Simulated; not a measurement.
# Se8La4Cu4, r2SCAN +U: a self-consistent calculation at fixed positions

Program: an electronic-structure code (development build), plane waves with its own PAW datasets. The cell is strained, with displaced atoms. It was generated, and needn't be a real material.

## Input

Lengths are in Å, energies in eV and positions fractional. Keys for the starting density, mixing and convergence are left out.

```yaml
crystal:
  lattice:
    - [6.673141, 0.107968, 0.029954]
    - [0.120129, 7.402467, -0.060117]
    - [-0.898517, -0.071678, 7.002112]
  atoms:
    - { symbol: Se, position: [0.597277, 0.283105, 0.982914] }
    - { symbol: Se, position: [0.428659, 0.753556, 0.524757] }
    - { symbol: Se, position: [0.421338, 0.687874, 0.985933] }
    - { symbol: Se, position: [0.57437, 0.217336, 0.48589] }
    - { symbol: La, position: [0.303437, 0.042972, 0.205176] }
    - { symbol: La, position: [0.705102, 0.550178, 0.316494] }
    - { symbol: La, position: [0.697512, 0.947016, 0.797116] }
    - { symbol: La, position: [0.300686, 0.447556, 0.646454] }
    - { symbol: Se, position: [0.08353, 0.400571, 0.247801] }
    - { symbol: Se, position: [0.892326, 0.89368, 0.245921] }
    - { symbol: Se, position: [0.913778, 0.609838, 0.740834] }
    - { symbol: Se, position: [0.068456, 0.109487, 0.769666] }
    - { symbol: Cu, position: [0.10304, 0.657284, 0.055378] }
    - { symbol: Cu, position: [0.935972, 0.165674, 0.465975] }
    - { symbol: Cu, position: [0.963317, 0.356673, 0.898131] }
    - { symbol: Cu, position: [0.056715, 0.845321, 0.544541] }
kpoints:
  mp_grid: { grid: [3, 3, 3], shift: [0.0, 0.5, 0.5] }
magnetization:
  spin_polarized: false
scf:
  occupations: { method: cold, width: 0.0135 }
  lower_state_search: "off"
hamiltonian:
  pseudopotentials: { kind: paw }
  xc: r2scan
  hubbard:
    projectors: all-electron-ortho-atomic
    sites: [{ species: Cu, l: d, u: 2.63, j: 0.51 }]
basis:
  ecutwfc: 500
```

## Result

- Free energy: -95429.5075 eV per cell, -5964.3442 eV per atom (its zero depends on the PAW datasets)
- Energy extrapolated to zero smearing: -95429.5075 eV per cell
- Valence electrons: 248
- k-points at the start of the run: 14
- Spin: not polarised

Electrons near each atom are the smooth valence density's integral over a sphere (radii in Å: Se 1.40, La 1.40, Cu 1.40). The spheres may overlap, only waves up to 11 Å⁻¹ are summed, and the values aren't ionic charges.

| Atom | Electrons |
|---|---|
| Se 1 | 15.17 |
| Se 2 | 15.36 |
| Se 3 | 15.25 |
| Se 4 | 15.34 |
| La 5 | 8.15 |
| La 6 | 8.22 |
| La 7 | 8.23 |
| La 8 | 8.32 |
| Se 9 | 15.31 |
| Se 10 | 15.25 |
| Se 11 | 15.40 |
| Se 12 | 15.48 |
| Cu 13 | 18.79 |
| Cu 14 | 18.76 |
| Cu 15 | 19.03 |
| Cu 16 | 18.72 |

Eigenvalues of the Hubbard occupation matrices (for one spin):

- Cu 13 3d: 0.97 0.98 0.98 0.99 0.99
- Cu 14 3d: 0.97 0.98 0.98 0.98 0.99
- Cu 15 3d: 0.97 0.97 0.98 0.99 0.99
- Cu 16 3d: 0.97 0.98 0.98 0.98 0.99

Long-wave Fourier components of the smooth valence density, as the integral over the cell of the density times exp(-iG·r), in electrons:

| h k l | d, Å | Re | Im |
|---|---|---|---|
| 0 1 0 | 7.399 | -7.57 | 0.71 |
| 0 0 1 | 7.005 | -5.69 | 8.47 |
| 1 0 0 | 6.620 | 52.7 | -0.80 |
| 1 0 -1 | 5.136 | 1.24 | -10.7 |
| 0 1 -1 | 5.129 | -36.3 | 4.05 |
| 0 1 1 | 5.046 | -30.2 | -0.45 |
| 1 1 0 | 5.009 | 24.6 | 4.29 |
| 1 -1 0 | 4.862 | -20.1 | 10.8 |
| 1 0 1 | 4.542 | -3.72 | -0.98 |
| 1 1 -1 | 4.291 | -33.3 | -0.24 |
| 1 -1 -1 | 4.151 | -22.8 | 4.46 |
| 1 1 1 | 3.888 | -5.63 | 2.75 |
| 1 -1 1 | 3.854 | -25.3 | 0.64 |
| 0 2 0 | 3.699 | -38.3 | -6.12 |

This state isn't known to be the ground state.
